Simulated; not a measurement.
# Ce3Pd3Zn3, r2SCAN: a self-consistent calculation at fixed positions

Program: an electronic-structure code (development build), plane waves with its own PAW datasets. The cell is a known structure type with other elements put in, then strained and with its atoms displaced. It was generated, and needn't be a real material.

## Input

Lengths are in Å, energies in eV and positions fractional. Keys for the starting density, mixing and convergence are left out.

```yaml
crystal:
  lattice:
    - [3.817617, 6.581917, 0.113853]
    - [-3.493655, 6.394877, 0.056445]
    - [0.030703, 0.052585, 4.093323]
  atoms:
    - { symbol: Ce, position: [0.579936, 0.451016, 0.492722] }
    - { symbol: Ce, position: [0.428454, 0.998428, 0.531399] }
    - { symbol: Ce, position: [0.019631, 0.577949, 0.497455] }
    - { symbol: Pd, position: [0.983511, 0.004593, 0.514089] }
    - { symbol: Zn, position: [0.247575, 0.763994, 0.986777] }
    - { symbol: Zn, position: [0.746146, 0.028429, 0.9726] }
    - { symbol: Zn, position: [0.01457, 0.228793, 0.996746] }
    - { symbol: Pd, position: [0.328349, 0.343269, 0.984885] }
    - { symbol: Pd, position: [0.678603, 0.655541, 0.009706] }
kpoints:
  mp_grid: { grid: [3, 3, 5], shift: [0.0, 0.0, 0.0] }
magnetization:
  spin_polarized: false
scf:
  occupations: { method: methfessel_paxton, width: 0.1037 }
  lower_state_search: standard
hamiltonian:
  pseudopotentials: { kind: paw }
  xc: r2scan
basis:
  ecutwfc: 500
```

## Result

- Free energy: -50708.3419 eV per cell, -5634.2602 eV per atom (its zero depends on the PAW datasets)
- Energy extrapolated to zero smearing: -50708.3444 eV per cell
- Valence electrons: 126
- k-points at the start of the run: 23
- Spin: not polarised

Electrons near each atom are the smooth valence density's integral over a sphere (radii in Å: Ce 1.40, Pd 1.40, Zn 1.40). The spheres may overlap, only waves up to 11 Å⁻¹ are summed, and the values aren't ionic charges.

| Atom | Electrons |
|---|---|
| Ce 1 | 9.33 |
| Ce 2 | 9.29 |
| Ce 3 | 9.28 |
| Pd 4 | 17.33 |
| Zn 5 | 11.23 |
| Zn 6 | 11.24 |
| Zn 7 | 11.21 |
| Pd 8 | 17.40 |
| Pd 9 | 17.41 |

Long-wave Fourier components of the smooth valence density, as its integral over the cell times exp(-iG·r), in electrons:

| h k l | d, Å | Re | Im |
|---|---|---|---|
| 1 0 0 | 6.504 | 4.84 | 0.27 |
| 1 1 0 | 6.481 | 6.50 | -0.01 |
| 0 1 0 | 6.231 | 3.55 | -0.77 |
| 0 0 1 | 4.092 | 22.8 | 5.37 |
| 2 1 0 | 3.803 | 24.6 | -3.11 |
| 1 -1 0 | 3.652 | 23.7 | 9.38 |
| 1 2 0 | 3.639 | 26.6 | 7.99 |
| 1 0 1 | 3.504 | -9.84 | -1.44 |
| 1 1 1 | 3.500 | -13.4 | -0.59 |
| 1 0 -1 | 3.424 | -12.7 | -1.84 |
| 1 1 -1 | 3.421 | -7.99 | -2.20 |
| 0 1 -1 | 3.420 | -13.0 | -6.13 |
| 0 1 1 | 3.420 | -10.2 | 1.71 |
| 2 0 0 | 3.252 | -0.51 | -0.69 |

This state isn't known to be the ground state.
